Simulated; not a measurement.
# Hg3Th, PBE with spin-orbit coupling: a self-consistent calculation at fixed positions

Program: an electronic-structure code (development build), plane waves with its own PAW datasets. The cell is a known structure type with other elements put in, at an estimated volume. It was generated, and needn't be a real material.

## Input

Lengths are in Å, energies in eV and positions fractional. Keys for the starting density, mixing and convergence are left out.

```yaml
crystal:
  lattice:
    - [4.640342, 0.0, 0.0]
    - [0.0, 4.640342, 0.0]
    - [0.0, 0.0, 4.640342]
  atoms:
    - { symbol: Hg, position: [0.0, 0.5, 0.5] }
    - { symbol: Hg, position: [0.5, 0.0, 0.5] }
    - { symbol: Hg, position: [0.5, 0.5, 0.0] }
    - { symbol: Th, position: [0.0, 0.0, 0.0] }
kpoints:
  mp_grid: { grid: [4, 4, 4], shift: [0.5, 0.5, 0.5] }
magnetization:
  noncollinear: true
  spin_orbit: true
scf:
  occupations: { method: fermi_dirac, width: 0.0295 }
hamiltonian:
  pseudopotentials: { kind: paw_fr }
  xc: pbe
basis:
  ecutwfc: 420
```

## Result

- Free energy: -54870.1173 eV per cell, -13717.5293 eV per atom (its zero depends on the PAW datasets)
- Energy extrapolated to zero smearing: -54870.1158 eV per cell
- Valence electrons: 72
- k-points at the start of the run: 4
- Spin: spinor wavefunctions, with every site's spin moment under 0.01 μB

Electrons near each atom are the smooth valence density's integral over a sphere (radii in Å: Hg 1.40, Th 1.40). The spheres may overlap, only waves up to 11 Å⁻¹ are summed, and the values aren't ionic charges.

| Atom | Electrons |
|---|---|
| Hg 1 | 18.62 |
| Hg 2 | 18.62 |
| Hg 3 | 18.62 |
| Th 4 | 8.43 |

Long-wave Fourier components of the smooth valence density, as the integral over the cell of the density times exp(-iG·r), in electrons:

| h k l | d, Å | Re | Im |
|---|---|---|---|
| 0 0 1 | 4.640 | -9.10 | 0.00 |
| 0 1 0 | 4.640 | -9.10 | 0.00 |
| 1 0 0 | 4.640 | -9.10 | 0.00 |
| 0 1 1 | 3.281 | -9.01 | 0.00 |
| 0 1 -1 | 3.281 | -9.01 | 0.00 |
| 1 0 1 | 3.281 | -9.01 | 0.00 |
| 1 0 -1 | 3.281 | -9.01 | 0.00 |
| 1 1 0 | 3.281 | -9.01 | 0.00 |
| 1 -1 0 | 3.281 | -9.01 | 0.00 |
| 1 1 1 | 2.679 | 36.5 | 0.00 |
| 1 1 -1 | 2.679 | 36.5 | 0.00 |
| 1 -1 1 | 2.679 | 36.5 | 0.00 |
| 1 -1 -1 | 2.679 | 36.5 | 0.00 |
| 0 0 2 | 2.320 | 30.6 | 0.00 |

This state isn't known to be the ground state.
